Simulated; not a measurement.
# Zr4Y2, r2SCAN: a self-consistent calculation at fixed positions

Program: an electronic-structure code (development build), plane waves with its own PAW datasets. The cell is a known structure type with other elements put in, at an estimated volume. It was generated, and needn't be a real material.

## Input

Lengths are in Å, energies in eV and positions fractional. Keys for the starting density, mixing and convergence are left out.

```yaml
crystal:
  lattice:
    - [0.0, 4.006918, 4.006918]
    - [4.006918, 0.0, 4.006918]
    - [4.006918, 4.006918, 0.0]
  atoms:
    - { symbol: Zr, position: [0.625, 0.625, 0.625] }
    - { symbol: Zr, position: [0.125, 0.625, 0.625] }
    - { symbol: Zr, position: [0.625, 0.625, 0.125] }
    - { symbol: Zr, position: [0.625, 0.125, 0.625] }
    - { symbol: "Y", position: [0.0, 0.0, 0.0] }
    - { symbol: "Y", position: [0.25, 0.25, 0.25] }
kpoints:
  mp_grid: { grid: [4, 4, 4], shift: [0.0, 0.0, 0.0] }
magnetization:
  spin_polarized: false
scf:
  occupations: { method: gaussian, width: 0.0766 }
  lower_state_search: "off"
hamiltonian:
  pseudopotentials: { kind: paw }
  xc: r2scan
basis:
  ecutwfc: 500
```

## Result

- Free energy: -24496.0917 eV per cell, -4082.6820 eV per atom (its zero depends on the PAW datasets)
- Energy extrapolated to zero smearing: -24496.0730 eV per cell
- Valence electrons: 70
- k-points at the start of the run: 8
- Spin: not polarised

Electrons near each atom are the smooth valence density's integral over a sphere (radii in Å: Zr 1.40, Y 1.40). The spheres may overlap, only waves up to 11 Å⁻¹ are summed, and the values aren't ionic charges.

| Atom | Electrons |
|---|---|
| Zr 1 | 10.50 |
| Zr 2 | 10.50 |
| Zr 3 | 10.50 |
| Zr 4 | 10.50 |
| Y 5 | 9.02 |
| Y 6 | 9.02 |

Long-wave Fourier components of the smooth valence density, as its integral over the cell times exp(-iG·r), in electrons:

| h k l | d, Å | Re | Im |
|---|---|---|---|
| 0 0 1 | 4.627 | -4.60 | 4.60 |
| 0 1 0 | 4.627 | -4.60 | 4.60 |
| 1 0 0 | 4.627 | -4.60 | 4.60 |
| 1 1 1 | 4.627 | -4.60 | -4.60 |
| 0 1 -1 | 2.833 | 9.85 | 0.00 |
| 1 0 -1 | 2.833 | 9.85 | 0.00 |
| 1 1 2 | 2.833 | 9.85 | 0.00 |
| 1 2 1 | 2.833 | 9.85 | 0.00 |
| 1 -1 0 | 2.833 | 9.85 | 0.00 |
| 2 1 1 | 2.833 | 9.85 | 0.00 |
| 1 1 -1 | 2.416 | 10.2 | -10.2 |
| 1 2 0 | 2.416 | 10.2 | 10.2 |
| 2 1 0 | 2.416 | 10.2 | 10.2 |
| 2 2 1 | 2.416 | 10.2 | -10.2 |

This state isn't known to be the ground state.
